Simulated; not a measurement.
# Cl12Mo4, a composed functional: a self-consistent calculation at fixed positions

Program: an electronic-structure code (development build), plane waves with its own PAW datasets. The cell is a slab in vacuum. It was generated, and needn't be a real material.

## Input

Lengths are in Å, energies in eV and positions fractional. Keys for the starting density, mixing and convergence are left out.

```yaml
crystal:
  lattice:
    - [5.564196, 0.0, 0.0]
    - [-0.077395, 11.802424, 0.0]
    - [0.0, 0.0, 20.637239]
  atoms:
    - { symbol: Cl, position: [0.22539, 0.611482, 0.5845057] }
    - { symbol: Cl, position: [0.94803, 0.884343, 0.42972213] }
    - { symbol: Cl, position: [0.987903, 0.406524, 0.58550725] }
    - { symbol: Cl, position: [0.758145, 0.118317, 0.50204307] }
    - { symbol: Mo, position: [0.590627, 0.734425, 0.5881232] }
    - { symbol: Mo, position: [0.668768, 0.242502, 0.58044856] }
    - { symbol: Cl, position: [0.73513, 0.632412, 0.51123493] }
    - { symbol: Cl, position: [0.925055, 0.867976, 0.5849383] }
    - { symbol: Cl, position: [0.952693, 0.360867, 0.42422222] }
    - { symbol: Cl, position: [0.271128, 0.135795, 0.58154964] }
    - { symbol: Mo, position: [0.657499, 0.746319, 0.4118768] }
    - { symbol: Mo, position: [0.072228, 0.256113, 0.50282676] }
    - { symbol: Cl, position: [0.265762, 0.633792, 0.42715007] }
    - { symbol: Cl, position: [0.381287, 0.848964, 0.50016536] }
    - { symbol: Cl, position: [0.433909, 0.374305, 0.49632451] }
    - { symbol: Cl, position: [0.283324, 0.148881, 0.41969172] }
kpoints:
  mp_grid: { grid: [3, 2, 1], shift: [0.0, 0.5, 0.0] }
magnetization:
  spin_polarized: false
scf:
  occupations: { method: fermi_dirac }
  lower_state_search: "off"
hamiltonian:
  pseudopotentials: { kind: paw }
  xc: { exchange: b88, correlation: pbe }
efield:
  axis: 3
  dipole_correction: true
basis:
  ecutwfc: 420
```

## Result

- Free energy: -32887.1474 eV per cell, -2055.4467 eV per atom (its zero depends on the PAW datasets)
- Energy extrapolated to zero smearing: -32886.8488 eV per cell
- Valence electrons: 140
- k-points at the start of the run: 3
- Spin: not polarised

Electrons near each atom are the smooth valence density's integral over a sphere (radii in Å: Cl 1.28, Mo 1.40). The spheres may overlap, only waves up to 11 Å⁻¹ are summed, and the values aren't ionic charges.

| Atom | Electrons |
|---|---|
| Cl 1 | 6.17 |
| Cl 2 | 6.19 |
| Cl 3 | 6.20 |
| Cl 4 | 6.33 |
| Mo 5 | 12.53 |
| Mo 6 | 12.47 |
| Cl 7 | 6.37 |
| Cl 8 | 6.17 |
| Cl 9 | 6.32 |
| Cl 10 | 6.26 |
| Mo 11 | 12.27 |
| Mo 12 | 12.80 |
| Cl 13 | 6.14 |
| Cl 14 | 6.14 |
| Cl 15 | 6.19 |
| Cl 16 | 6.19 |

Long-wave Fourier components of the smooth valence density, as the integral over the cell of the density times exp(-iG·r), in electrons:

| h k l | d, Å | Re | Im |
|---|---|---|---|
| 0 0 1 | 20.637 | -125 | 8.67 |
| 0 1 0 | 11.802 | -3.42 | 0.37 |
| 0 0 2 | 10.319 | 86.9 | -14.0 |
| 0 1 1 | 10.245 | 7.80 | 0.17 |
| 0 1 -1 | 10.245 | -1.90 | 3.13 |
| 0 1 2 | 7.768 | -10.1 | -4.36 |
| 0 1 -2 | 7.768 | 6.59 | -9.13 |
| 0 0 3 | 6.879 | -38.8 | 14.3 |
| 0 1 3 | 5.943 | 9.91 | 10.2 |
| 0 1 -3 | 5.943 | -9.32 | 15.1 |
| 0 2 0 | 5.901 | -48.8 | -3.42 |
| 0 2 1 | 5.674 | 45.2 | -0.55 |
| 0 2 -1 | 5.674 | 41.6 | 6.06 |
| 1 0 0 | 5.564 | -0.49 | 9.15 |

This state isn't known to be the ground state.
